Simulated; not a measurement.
# Pb2Bi2Cl2O4, r2SCAN: a self-consistent calculation at fixed positions

Program: an electronic-structure code (development build), plane waves with its own PAW datasets. The cell matches entry 9012425 of the Crystallography Open Database, at 0.995 times its volume per atom.

## Input

Lengths are in Å, energies in eV and positions fractional. Keys for the starting density, mixing and convergence are left out.

```yaml
crystal:
  lattice:
    - [-5.617587, 0.0, 0.0]
    - [0.0, -5.565674, 0.0]
    - [2.808794, 0.0, 6.202108]
  atoms:
    - { symbol: Pb, position: [0.385, 0.75, 0.77] }
    - { symbol: Pb, position: [0.615, 0.25, 0.23] }
    - { symbol: Bi, position: [0.09, 0.75, 0.18] }
    - { symbol: Bi, position: [0.91, 0.25, 0.82] }
    - { symbol: Cl, position: [0.75, 0.75, 0.5] }
    - { symbol: Cl, position: [0.25, 0.25, 0.5] }
    - { symbol: O, position: [0.75, 0.0, 0.0] }
    - { symbol: O, position: [0.25, 0.5, 0.0] }
    - { symbol: O, position: [0.25, 0.0, 0.0] }
    - { symbol: O, position: [0.75, 0.5, 0.0] }
kpoints:
  mp_grid: { grid: [4, 3, 3], shift: [0.5, 0.5, 0.0] }
magnetization:
  spin_polarized: false
scf:
  occupations: { method: methfessel_paxton, width: 0.058 }
  lower_state_search: "off"
hamiltonian:
  pseudopotentials: { kind: paw }
  xc: r2scan
basis:
  ecutwfc: 500
```

## Result

- Free energy: -53108.8904 eV per cell, -5310.8890 eV per atom (its zero depends on the PAW datasets)
- Energy extrapolated to zero smearing: -53108.8904 eV per cell
- Valence electrons: 96
- k-points at the start of the run: 12
- Spin: not polarised

Electrons near each atom are the smooth valence density's integral over a sphere (radii in Å: Pb 1.40, Bi 1.40, Cl 1.28, O 0.95). The spheres may overlap, only waves up to 11 Å⁻¹ are summed, and the values aren't ionic charges.

| Atom | Electrons |
|---|---|
| Pb 1 | 11.84 |
| Pb 2 | 11.84 |
| Bi 3 | 12.65 |
| Bi 4 | 12.65 |
| Cl 5 | 6.21 |
| Cl 6 | 6.21 |
| O 7 | 5.66 |
| O 8 | 5.66 |
| O 9 | 5.66 |
| O 10 | 5.66 |

Long-wave Fourier components of the smooth valence density, as its integral over the cell times exp(-iG·r), in electrons:

| h k l | d, Å | Re | Im |
|---|---|---|---|
| 0 0 1 | 6.202 | 24.1 | 0.00 |
| 1 0 0 | 5.117 | 3.11 | 0.00 |
| 1 0 -1 | 5.117 | 3.11 | 0.00 |
| 0 1 1 | 4.142 | -0.72 | 0.00 |
| 0 1 -1 | 4.142 | 0.72 | 0.00 |
| 1 1 0 | 3.767 | 13.1 | 0.00 |
| 1 1 -1 | 3.767 | -13.1 | 0.00 |
| 1 -1 0 | 3.767 | -13.1 | 0.00 |
| 1 -1 -1 | 3.767 | 13.1 | 0.00 |
| 1 0 1 | 3.330 | 7.07 | 0.00 |
| 1 0 -2 | 3.330 | 7.07 | 0.00 |
| 0 0 2 | 3.101 | 0.56 | 0.00 |
| 1 1 1 | 2.858 | 33.0 | 0.00 |
| 1 1 -2 | 2.858 | -33.0 | 0.00 |

This state isn't known to be the ground state.
